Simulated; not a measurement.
# Rh2Zn4, HSE06: a self-consistent calculation at fixed positions

Program: an electronic-structure code (development build), plane waves with its own PAW datasets. The cell is a known structure type with other elements put in, then strained and with its atoms displaced. It was generated, and needn't be a real material.

## Input

Lengths are in Å, energies in eV and positions fractional. Keys for the starting density, mixing and convergence are left out.

```yaml
crystal:
  lattice:
    - [0.061895, 4.567563, 0.032484]
    - [-0.085488, -2.253809, 4.050699]
    - [3.789519, 2.337594, -0.03515]
  atoms:
    - { symbol: Rh, position: [0.963642, 0.954956, 0.006977] }
    - { symbol: Rh, position: [0.219976, 0.482438, 0.511709] }
    - { symbol: Zn, position: [0.593932, 0.986612, 0.741952] }
    - { symbol: Zn, position: [0.286813, 0.978737, 0.360469] }
    - { symbol: Zn, position: [0.577054, 0.465412, 0.845458] }
    - { symbol: Zn, position: [0.944356, 0.524451, 0.207406] }
kpoints:
  mp_grid: { grid: [3, 3, 3], shift: [0, 0, 0] }
magnetization:
  spin_polarized: false
scf:
  occupations: { method: fermi_dirac }
hamiltonian:
  pseudopotentials: { kind: paw }
  xc: hse06
basis:
  ecutwfc: 420
```

## Result

The hybrid ran on the mesh above. Its free energy and density were then corrected to a 5×5×5 mesh, by adding the change that a PBE run showed between the two meshes.

- Free energy: -26085.0411 eV per cell, -4347.5068 eV per atom (its zero depends on the PAW datasets)
- Valence electrons: 82
- k-points at the start of the run: 14
- Spin: not polarised

Electrons near each atom are the smooth valence density's integral over a sphere (radii in Å: Rh 1.40, Zn 1.40). The spheres may overlap, only waves up to 11 Å⁻¹ are summed, and the values aren't ionic charges.

| Atom | Electrons |
|---|---|
| Rh 1 | 16.81 |
| Rh 2 | 16.79 |
| Zn 3 | 12.09 |
| Zn 4 | 12.18 |
| Zn 5 | 12.17 |
| Zn 6 | 12.15 |

Long-wave Fourier components of the smooth valence density, as its integral over the cell times exp(-iG·r), in electrons:

| h k l | d, Å | Re | Im |
|---|---|---|---|
| 0 1 0 | 4.066 | -0.22 | 3.74 |
| 0 0 1 | 3.756 | 1.34 | 1.24 |
| 1 -1 1 | 3.556 | 4.83 | -3.84 |
| 1 0 1 | 3.552 | -2.51 | 2.01 |
| 1 0 0 | 3.519 | 4.92 | -5.62 |
| 1 -1 0 | 3.447 | -0.35 | -1.81 |
| 0 1 -1 | 2.797 | 4.59 | 0.61 |
| 0 1 1 | 2.722 | 10.3 | 4.41 |
| 2 -1 1 | 2.283 | 0.23 | 8.54 |
| 1 1 0 | 2.245 | -2.39 | 4.59 |
| 1 -2 1 | 2.236 | -0.44 | 1.49 |
| 1 1 1 | 2.234 | 2.97 | 5.37 |
| 1 -2 0 | 2.190 | -0.06 | -1.81 |
| 1 -1 2 | 2.153 | 25.9 | 13.7 |

This state isn't known to be the ground state.
